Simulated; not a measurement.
# SmPd2Ga2I3O3, PBE: a self-consistent calculation at fixed positions

Program: an electronic-structure code (development build), plane waves with its own PAW datasets. The cell is a stack of two films. It was generated, and needn't be a real material.

## Input

Lengths are in Å, energies in eV and positions fractional. Keys for the starting density, mixing and convergence are left out.

```yaml
crystal:
  lattice:
    - [4.137753, -0.008474, 0.004279]
    - [2.059523, 4.520289, -0.027522]
    - [0.013314, -0.083611, 12.72131]
  atoms:
    - { symbol: Sm, position: [0.754906, 0.678631, 0.33354] }
    - { symbol: Pd, position: [0.043343, 0.106903, 0.233221] }
    - { symbol: Pd, position: [0.613192, 0.970052, 0.053907] }
    - { symbol: Ga, position: [0.222406, 0.734013, 0.097602] }
    - { symbol: Ga, position: [0.436614, 0.315598, 0.185577] }
    - { symbol: I, position: [0.623435, 0.866745, 0.547122] }
    - { symbol: I, position: [0.973876, 0.190232, 0.741886] }
    - { symbol: I, position: [0.297966, 0.52391, 0.934973] }
    - { symbol: O, position: [0.965337, 0.184074, 0.454689] }
    - { symbol: O, position: [0.286354, 0.531027, 0.641666] }
    - { symbol: O, position: [0.633969, 0.858928, 0.838119] }
kpoints:
  mp_grid: { grid: [5, 4, 2], shift: [0.5, 0.5, 0.5] }
magnetization:
  spin_polarized: false
scf:
  occupations: { method: fermi_dirac }
  lower_state_search: "off"
hamiltonian:
  pseudopotentials: { kind: paw }
  xc: pbe
basis:
  ecutwfc: 420
```

## Result

- Free energy: -53981.7768 eV per cell, -4907.4343 eV per atom (its zero depends on the PAW datasets)
- Energy extrapolated to zero smearing: -53981.2850 eV per cell
- Valence electrons: 147
- k-points at the start of the run: 20
- Spin: not polarised

Electrons near each atom are the smooth valence density's integral over a sphere (radii in Å: Sm 1.40, Pd 1.40, Ga 1.40, I 1.40, O 0.95). The spheres may overlap, only waves up to 11 Å⁻¹ are summed, and the values aren't ionic charges.

| Atom | Electrons |
|---|---|
| Sm 1 | 13.69 |
| Pd 2 | 17.50 |
| Pd 3 | 17.40 |
| Ga 4 | 12.84 |
| Ga 5 | 12.69 |
| I 6 | 14.86 |
| I 7 | 14.74 |
| I 8 | 15.09 |
| O 9 | 5.30 |
| O 10 | 5.23 |
| O 11 | 5.27 |

Long-wave Fourier components of the smooth valence density, as its integral over the cell times exp(-iG·r), in electrons:

| h k l | d, Å | Re | Im |
|---|---|---|---|
| 0 0 1 | 12.720 | 18.2 | -19.7 |
| 0 0 2 | 6.360 | -5.31 | -17.9 |
| 0 1 0 | 4.524 | 16.4 | 4.67 |
| 0 1 -1 | 4.280 | -3.27 | 7.49 |
| 0 1 1 | 4.245 | -2.07 | -6.01 |
| 0 0 3 | 4.240 | -4.43 | 3.04 |
| 1 0 0 | 3.769 | -4.33 | 0.71 |
| 1 1 0 | 3.757 | -4.06 | 4.39 |
| 0 1 -2 | 3.710 | 3.19 | 43.8 |
| 0 1 2 | 3.664 | -2.78 | 13.5 |
| 1 0 1 | 3.621 | -11.9 | -20.5 |
| 1 1 -1 | 3.607 | 11.1 | 25.2 |
| 1 0 -1 | 3.606 | -11.9 | -21.4 |
| 1 1 1 | 3.600 | 11.5 | 24.5 |

This state isn't known to be the ground state.
